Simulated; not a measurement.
# PrRu2Sn2, PBE: a self-consistent calculation at fixed positions

Program: an electronic-structure code (development build), plane waves with its own PAW datasets. The cell is a known structure type with other elements put in, then strained and with its atoms displaced. It was generated, and needn't be a real material.

## Input

Lengths are in Å, energies in eV and positions fractional. Keys for the starting density, mixing and convergence are left out.

```yaml
crystal:
  lattice:
    - [-0.021381, 4.616208, 0.0109]
    - [4.349121, -0.021381, 0.045195]
    - [2.110799, 2.284614, -5.094272]
  atoms:
    - { symbol: Pr, position: [0.973891, 0.980925, 0.002715] }
    - { symbol: Ru, position: [0.735349, 0.241516, 0.503266] }
    - { symbol: Ru, position: [0.254375, 0.746476, 0.493699] }
    - { symbol: Sn, position: [0.33044, 0.358131, 0.289229] }
    - { symbol: Sn, position: [0.629269, 0.621398, 0.710124] }
kpoints:
  mp_grid: { grid: [4, 5, 4], shift: [0.5, 0.0, 0.5] }
magnetization:
  spin_polarized: true
scf:
  occupations: { method: fermi_dirac }
hamiltonian:
  pseudopotentials: { kind: paw }
  xc: pbe
basis:
  ecutwfc: 420
```

## Result

- Free energy: -30740.7380 eV per cell, -6148.1476 eV per atom (its zero depends on the PAW datasets)
- Energy extrapolated to zero smearing: -30740.6391 eV per cell
- Valence electrons: 73
- k-points at the start of the run: 40
- Spin: collinear
- Total spin moment of the cell: about 2.3 μB

Electrons near each atom are the smooth valence density's integral over a sphere (radii in Å: Pr 1.40, Ru 1.40, Sn 1.40). The spheres may overlap, only waves up to 11 Å⁻¹ are summed, and the values aren't ionic charges. The spin moments are the program's own, from other spheres that don't overlap.

| Atom | Electrons | Spin moment, μB |
|---|---|---|
| Pr 1 | 10.37 | 2.20 |
| Ru 2 | 15.47 | -0.05 |
| Ru 3 | 15.46 | -0.05 |
| Sn 4 | 12.83 | 0.00 |
| Sn 5 | 12.83 | 0.00 |

Long-wave Fourier components of the smooth valence density, as its integral over the cell times exp(-iG·r), in electrons:

| h k l | d, Å | Re | Im |
|---|---|---|---|
| 0 0 1 | 5.121 | -23.0 | -0.43 |
| 1 0 0 | 4.216 | -5.56 | -0.25 |
| 1 0 1 | 4.200 | -4.26 | -0.46 |
| 0 1 0 | 4.033 | -5.46 | 0.08 |
| 0 1 1 | 3.973 | -2.84 | 0.09 |
| 1 -1 0 | 3.180 | 2.59 | 1.45 |
| 1 1 1 | 3.150 | 2.21 | 3.25 |
| 1 0 -1 | 2.752 | 20.3 | 2.66 |
| 1 0 2 | 2.738 | 18.3 | 2.40 |
| 1 -1 1 | 2.716 | 20.3 | 0.06 |
| 0 1 -1 | 2.713 | 17.0 | 1.45 |
| 1 1 0 | 2.705 | 19.2 | 1.99 |
| 1 -1 -1 | 2.688 | 16.8 | -0.29 |
| 1 1 2 | 2.661 | 17.3 | 1.82 |

This state isn't known to be the ground state. An open f shell has many self-consistent states, and a run often ends in a higher one.
